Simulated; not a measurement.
# Ta2As2, a composed functional: a self-consistent calculation at fixed positions

Program: an electronic-structure code (development build), plane waves with its own PAW datasets. The cell is a known structure type with other elements put in, then strained and with its atoms displaced. It was generated, and needn't be a real material.

## Input

Lengths are in Å, energies in eV and positions fractional. Keys for the starting density, mixing and convergence are left out.

```yaml
crystal:
  lattice:
    - [0.011654, 3.417103, -0.004641]
    - [3.41973, 0.011654, -0.005793]
    - [1.7256, 1.722315, -5.834958]
  atoms:
    - { symbol: Ta, position: [0.993463, 0.021527, 0.988923] }
    - { symbol: Ta, position: [0.758448, 0.263294, 0.492391] }
    - { symbol: As, position: [0.520626, 0.46507, 0.000925] }
    - { symbol: As, position: [0.230658, 0.750137, 0.511956] }
kpoints:
  mp_grid: { grid: [6, 6, 3], shift: [0.5, 0.0, 0.5] }
magnetization:
  spin_polarized: false
scf:
  occupations: { method: fermi_dirac, width: 0.0361 }
  lower_state_search: "off"
hamiltonian:
  pseudopotentials: { kind: paw }
  xc:
    exchange: { pbe: { weight: 1.0, kappa: 0.506, mu: 0.1197 } }
    correlation: { pbe: { weight: 1.0, beta: 0.0438 } }
basis:
  ecutwfc: 420
```

## Result

- Free energy: -29214.1622 eV per cell, -7303.5405 eV per atom (its zero depends on the PAW datasets)
- Energy extrapolated to zero smearing: -29214.1575 eV per cell
- Valence electrons: 56
- k-points at the start of the run: 54
- Spin: not polarised

Electrons near each atom are the smooth valence density's integral over a sphere (radii in Å: Ta 1.40, As 1.40). The spheres may overlap, only waves up to 11 Å⁻¹ are summed, and the values aren't ionic charges.

| Atom | Electrons |
|---|---|
| Ta 1 | 11.60 |
| Ta 2 | 11.52 |
| As 3 | 14.81 |
| As 4 | 14.72 |

Long-wave Fourier components of the smooth valence density, as its integral over the cell times exp(-iG·r), in electrons:

| h k l | d, Å | Re | Im |
|---|---|---|---|
| 0 0 1 | 5.830 | 0.03 | 1.14 |
| 0 1 1 | 3.284 | -3.65 | -6.12 |
| 1 0 1 | 3.281 | -3.86 | 5.61 |
| 0 1 0 | 3.278 | -3.74 | 0.04 |
| 1 0 0 | 3.277 | -1.58 | -1.57 |
| 0 0 2 | 2.915 | 32.3 | -0.11 |
| 0 1 2 | 2.572 | -2.07 | 1.67 |
| 1 0 2 | 2.570 | -4.13 | -1.43 |
| 0 1 -1 | 2.563 | -2.19 | -6.84 |
| 1 0 -1 | 2.563 | -5.90 | 4.52 |
| 1 1 1 | 2.425 | 0.02 | 0.64 |
| 1 -1 0 | 2.409 | -0.54 | -3.24 |
| 1 1 2 | 2.243 | 24.5 | 0.41 |
| 1 1 0 | 2.236 | 24.3 | 0.70 |

This state isn't known to be the ground state.
